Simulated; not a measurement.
# Be4B2, PBE: a self-consistent calculation at fixed positions

Program: an electronic-structure code (development build), plane waves with its own PAW datasets. The cell is strained, with displaced atoms. It was generated, and needn't be a real material.

## Input

Lengths are in Å, energies in eV and positions fractional. Keys for the starting density, mixing and convergence are left out.

```yaml
crystal:
  lattice:
    - [-2.357038, -0.003087, 2.317591]
    - [2.34355, 0.022223, 2.304103]
    - [0.02531, 4.657986, 0.019136]
  atoms:
    - { symbol: Be, position: [0.0027, 0.479504, 0.255029] }
    - { symbol: Be, position: [0.523757, 9.5e-05, 0.782075] }
    - { symbol: Be, position: [0.990129, 0.516334, 0.74389] }
    - { symbol: Be, position: [0.550946, 0.027658, 0.251969] }
    - { symbol: B, position: [0.942423, 0.996686, 0.997307] }
    - { symbol: B, position: [0.458123, 0.523245, 0.502422] }
kpoints:
  mp_grid: { grid: [5, 6, 4], shift: [0.0, 0.0, 0.0] }
magnetization:
  spin_polarized: false
scf:
  occupations: { method: tetrahedron }
  lower_state_search: "off"
hamiltonian:
  pseudopotentials: { kind: paw }
  xc: pbe
basis:
  ecutwfc: 420
```

## Result

- Free energy: -681.7076 eV per cell, -113.6179 eV per atom (its zero depends on the PAW datasets)
- Valence electrons: 14
- k-points at the start of the run: 62
- Spin: not polarised

Electrons near each atom are the smooth valence density's integral over a sphere (radii in Å: Be 1.31, B 1.15). The spheres may overlap, only waves up to 11 Å⁻¹ are summed, and the values aren't ionic charges.

| Atom | Electrons |
|---|---|
| Be 1 | 2.44 |
| Be 2 | 2.55 |
| Be 3 | 2.45 |
| Be 4 | 2.53 |
| B 5 | 3.14 |
| B 6 | 2.97 |

Long-wave Fourier components of the smooth valence density, as its integral over the cell times exp(-iG·r), in electrons:

| h k l | d, Å | Re | Im |
|---|---|---|---|
| 0 0 1 | 4.658 | 0.17 | 0.05 |
| 1 0 0 | 3.305 | 0.02 | 0.61 |
| 0 1 0 | 3.286 | 0.05 | 0.13 |
| 0 1 1 | 2.702 | 2.31 | -0.14 |
| 1 0 -1 | 2.698 | 2.05 | 0.87 |
| 1 0 1 | 2.693 | 2.13 | 0.87 |
| 0 1 -1 | 2.668 | 2.73 | -0.16 |
| 1 -1 0 | 2.350 | 0.63 | 0.85 |
| 0 0 2 | 2.329 | 0.79 | 0.12 |
| 1 1 0 | 2.311 | 0.74 | 0.67 |
| 1 -1 -1 | 2.107 | -0.03 | 0.00 |
| 1 -1 1 | 2.089 | 0.04 | 0.05 |
| 1 1 1 | 2.077 | -0.02 | 0.20 |
| 1 1 -1 | 2.063 | -0.05 | 0.22 |

This state isn't known to be the ground state.
